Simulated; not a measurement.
# B2TmAu2, r2SCAN: a self-consistent calculation at fixed positions

Program: an electronic-structure code (development build), plane waves with its own PAW datasets. The cell is a known structure type with other elements put in, at an estimated volume. It was generated, and needn't be a real material.

## Input

Lengths are in Å, energies in eV and positions fractional. Keys for the starting density, mixing and convergence are left out.

```yaml
crystal:
  lattice:
    - [0.0, 3.931937, 0.0]
    - [3.931937, 0.0, 0.0]
    - [1.965969, 1.965969, -4.730816]
  atoms:
    - { symbol: B, position: [0.39, 0.39, 0.22] }
    - { symbol: B, position: [0.61, 0.61, 0.78] }
    - { symbol: Tm, position: [0.0, 0.0, 0.0] }
    - { symbol: Au, position: [0.75, 0.25, 0.5] }
    - { symbol: Au, position: [0.25, 0.75, 0.5] }
kpoints:
  mp_grid: { grid: [5, 5, 4], shift: [0.5, 0.5, 0.0] }
magnetization:
  spin_polarized: false
scf:
  occupations: { method: gaussian, width: 0.2171 }
  lower_state_search: standard
hamiltonian:
  pseudopotentials: { kind: paw }
  xc: r2scan
basis:
  ecutwfc: 500
```

## Result

- Free energy: -39561.9371 eV per cell, -7912.3874 eV per atom (its zero depends on the PAW datasets)
- Energy extrapolated to zero smearing: -39561.8017 eV per cell
- Valence electrons: 67
- k-points at the start of the run: 51 (the crystal's symmetry wasn't imposed)
- Spin: not polarised

Electrons near each atom are the smooth valence density's integral over a sphere (radii in Å: B 1.15, Tm 1.40, Au 1.40). The spheres may overlap, only waves up to 11 Å⁻¹ are summed, and the values aren't ionic charges.

| Atom | Electrons |
|---|---|
| B 1 | 2.61 |
| B 2 | 2.61 |
| Tm 3 | 20.90 |
| Au 4 | 18.18 |
| Au 5 | 18.18 |

Long-wave Fourier components of the smooth valence density, as its integral over the cell times exp(-iG·r), in electrons:

| h k l | d, Å | Re | Im |
|---|---|---|---|
| 0 0 1 | 4.731 | -10.8 | 0.00 |
| 0 1 1 | 3.631 | 14.7 | 0.00 |
| 1 0 1 | 3.631 | 14.7 | 0.00 |
| 0 1 0 | 3.631 | 14.7 | 0.00 |
| 1 0 0 | 3.631 | 14.7 | 0.00 |
| 1 -1 0 | 2.780 | -4.47 | 0.00 |
| 1 1 1 | 2.780 | -4.47 | 0.00 |
| 0 1 2 | 2.460 | 14.6 | 0.00 |
| 1 0 2 | 2.460 | 14.6 | 0.00 |
| 0 1 -1 | 2.460 | 14.6 | 0.00 |
| 1 0 -1 | 2.460 | 14.6 | 0.00 |
| 1 1 2 | 2.397 | 32.3 | 0.00 |
| 1 -1 1 | 2.397 | 32.3 | 0.00 |
| 1 -1 -1 | 2.397 | 32.3 | 0.00 |

This state isn't known to be the ground state.
